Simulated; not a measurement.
# Bi2Na2Cl6, PBE: a self-consistent calculation at fixed positions

Program: an electronic-structure code (development build), plane waves with its own PAW datasets. The cell is a known structure type with other elements put in, then strained and with its atoms displaced. It was generated, and needn't be a real material.

## Input

Lengths are in Å, energies in eV and positions fractional. Keys for the starting density, mixing and convergence are left out.

```yaml
crystal:
  lattice:
    - [7.470375, 0.138345, -0.09223]
    - [-3.615377, 6.241088, 0.06995]
    - [-0.077242, 0.02305, 6.064037]
  atoms:
    - { symbol: Bi, position: [0.378671, 0.718241, 0.76619] }
    - { symbol: Bi, position: [0.658636, 0.313235, 0.260949] }
    - { symbol: Na, position: [0.017335, 0.004672, 0.995607] }
    - { symbol: Na, position: [0.988071, 0.967901, 0.530995] }
    - { symbol: Cl, position: [0.152193, 0.833502, 0.257293] }
    - { symbol: Cl, position: [0.324987, 0.155843, 0.757619] }
    - { symbol: Cl, position: [0.156946, 0.308769, 0.296651] }
    - { symbol: Cl, position: [0.877208, 0.140313, 0.764019] }
    - { symbol: Cl, position: [0.714594, 0.841283, 0.217913] }
    - { symbol: Cl, position: [0.854135, 0.689366, 0.764716] }
kpoints:
  mp_grid: { grid: [3, 3, 3], shift: [0.0, 0.0, 0.0] }
magnetization:
  spin_polarized: false
scf:
  occupations: { method: fermi_dirac }
  lower_state_search: "off"
hamiltonian:
  pseudopotentials: { kind: paw }
  xc: pbe
basis:
  ecutwfc: 420
```

## Result

- Free energy: -34246.4601 eV per cell, -3424.6460 eV per atom (its zero depends on the PAW datasets)
- Energy extrapolated to zero smearing: -34246.2754 eV per cell
- Valence electrons: 90
- k-points at the start of the run: 14
- Spin: not polarised

Electrons near each atom are the smooth valence density's integral over a sphere (radii in Å: Bi 1.40, Na 1.40, Cl 1.28). The spheres may overlap, only waves up to 11 Å⁻¹ are summed, and the values aren't ionic charges.

| Atom | Electrons |
|---|---|
| Bi 1 | 12.33 |
| Bi 2 | 12.34 |
| Na 3 | 8.91 |
| Na 4 | 8.85 |
| Cl 5 | 6.15 |
| Cl 6 | 6.13 |
| Cl 7 | 6.13 |
| Cl 8 | 6.23 |
| Cl 9 | 6.15 |
| Cl 10 | 6.21 |

Long-wave Fourier components of the smooth valence density, as its integral over the cell times exp(-iG·r), in electrons:

| h k l | d, Å | Re | Im |
|---|---|---|---|
| 1 0 0 | 6.533 | 11.6 | 1.13 |
| 1 -1 0 | 6.321 | 13.5 | -2.11 |
| 0 1 0 | 6.307 | 18.1 | 2.71 |
| 0 0 1 | 6.062 | 1.11 | 2.06 |
| 1 0 -1 | 4.484 | -10.2 | 0.49 |
| 1 -1 -1 | 4.432 | 10.7 | -1.08 |
| 1 0 1 | 4.405 | 8.29 | -0.06 |
| 0 1 1 | 4.389 | -10.9 | 6.28 |
| 0 1 -1 | 4.353 | 14.0 | -2.41 |
| 1 -1 1 | 4.320 | -9.99 | 3.81 |
| 2 -1 0 | 3.732 | 25.6 | -0.53 |
| 1 1 0 | 3.724 | 22.5 | -1.57 |
| 1 -2 0 | 3.606 | 23.4 | 0.01 |
| 2 0 0 | 3.266 | 0.83 | 2.21 |

This state isn't known to be the ground state.
